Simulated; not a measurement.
# Bi4O4Br4, PBE: a self-consistent calculation at fixed positions

Program: an electronic-structure code (development build), plane waves with its own PAW datasets. The cell is a slab in vacuum. It was generated, and needn't be a real material.

## Input

Lengths are in Å, energies in eV and positions fractional. Keys for the starting density, mixing and convergence are left out.

```yaml
crystal:
  lattice:
    - [7.940671, 0.0, 0.0]
    - [-0.078319, -4.052729, 0.0]
    - [0.0, 0.0, 20.765675]
  atoms:
    - { symbol: Bi, position: [0.158473, 0.52553, 0.137945] }
    - { symbol: Bi, position: [0.156674, 0.514593, 0.337155] }
    - { symbol: Bi, position: [0.850384, 0.986292, 0.053006] }
    - { symbol: Bi, position: [0.858041, 0.018087, 0.244043] }
    - { symbol: O, position: [0.005804, 0.988276, 0.144584] }
    - { symbol: O, position: [0.007422, 0.014612, 0.335492] }
    - { symbol: O, position: [0.006554, 0.515104, 0.047089] }
    - { symbol: O, position: [0.005655, 0.51859, 0.24232] }
    - { symbol: Br, position: [0.655363, 0.495299, 0.143868] }
    - { symbol: Br, position: [0.654277, 0.493036, 0.340371] }
    - { symbol: Br, position: [0.3468, 0.962659, 0.050551] }
    - { symbol: Br, position: [0.354251, 0.005594, 0.248716] }
kpoints:
  mp_grid: { grid: [3, 5, 1], shift: [0.5, 0.5, 0.0] }
magnetization:
  spin_polarized: false
scf:
  occupations: { method: fermi_dirac }
  lower_state_search: "off"
hamiltonian:
  pseudopotentials: { kind: paw }
  xc: pbe
basis:
  ecutwfc: 420
```

## Result

- Free energy: -62989.6233 eV per cell, -5249.1353 eV per atom (its zero depends on the PAW datasets)
- Energy extrapolated to zero smearing: -62989.6223 eV per cell
- Valence electrons: 112
- k-points at the start of the run: 8
- Spin: not polarised

Electrons near each atom are the smooth valence density's integral over a sphere (radii in Å: Bi 1.40, O 0.95, Br 1.40). The spheres may overlap, only waves up to 11 Å⁻¹ are summed, and the values aren't ionic charges.

| Atom | Electrons |
|---|---|
| Bi 1 | 12.60 |
| Bi 2 | 12.52 |
| Bi 3 | 12.54 |
| Bi 4 | 12.59 |
| O 5 | 5.63 |
| O 6 | 5.57 |
| O 7 | 5.56 |
| O 8 | 5.61 |
| Br 9 | 6.02 |
| Br 10 | 6.00 |
| Br 11 | 6.03 |
| Br 12 | 6.01 |

Long-wave Fourier components of the smooth valence density, as the integral over the cell of the density times exp(-iG·r), in electrons:

| h k l | d, Å | Re | Im |
|---|---|---|---|
| 0 0 1 | 20.766 | 30.1 | -81.1 |
| 0 0 2 | 10.383 | -22.4 | -19.8 |
| 1 0 0 | 7.939 | 39.4 | -1.79 |
| 1 0 1 | 7.416 | 8.50 | -24.9 |
| 1 0 -1 | 7.416 | 13.9 | 32.6 |
| 0 0 3 | 6.922 | 14.5 | -9.12 |
| 1 0 2 | 6.307 | -5.38 | -5.40 |
| 1 0 -2 | 6.307 | -11.3 | 10.1 |
| 1 0 3 | 5.217 | 1.43 | -2.15 |
| 1 0 -3 | 5.217 | 8.60 | 2.99 |
| 0 0 4 | 5.191 | -5.16 | -27.9 |
| 1 0 4 | 4.345 | -0.65 | 2.25 |
| 1 0 -4 | 4.345 | -0.82 | 23.1 |
| 0 0 5 | 4.153 | -10.4 | -2.03 |

This state isn't known to be the ground state.
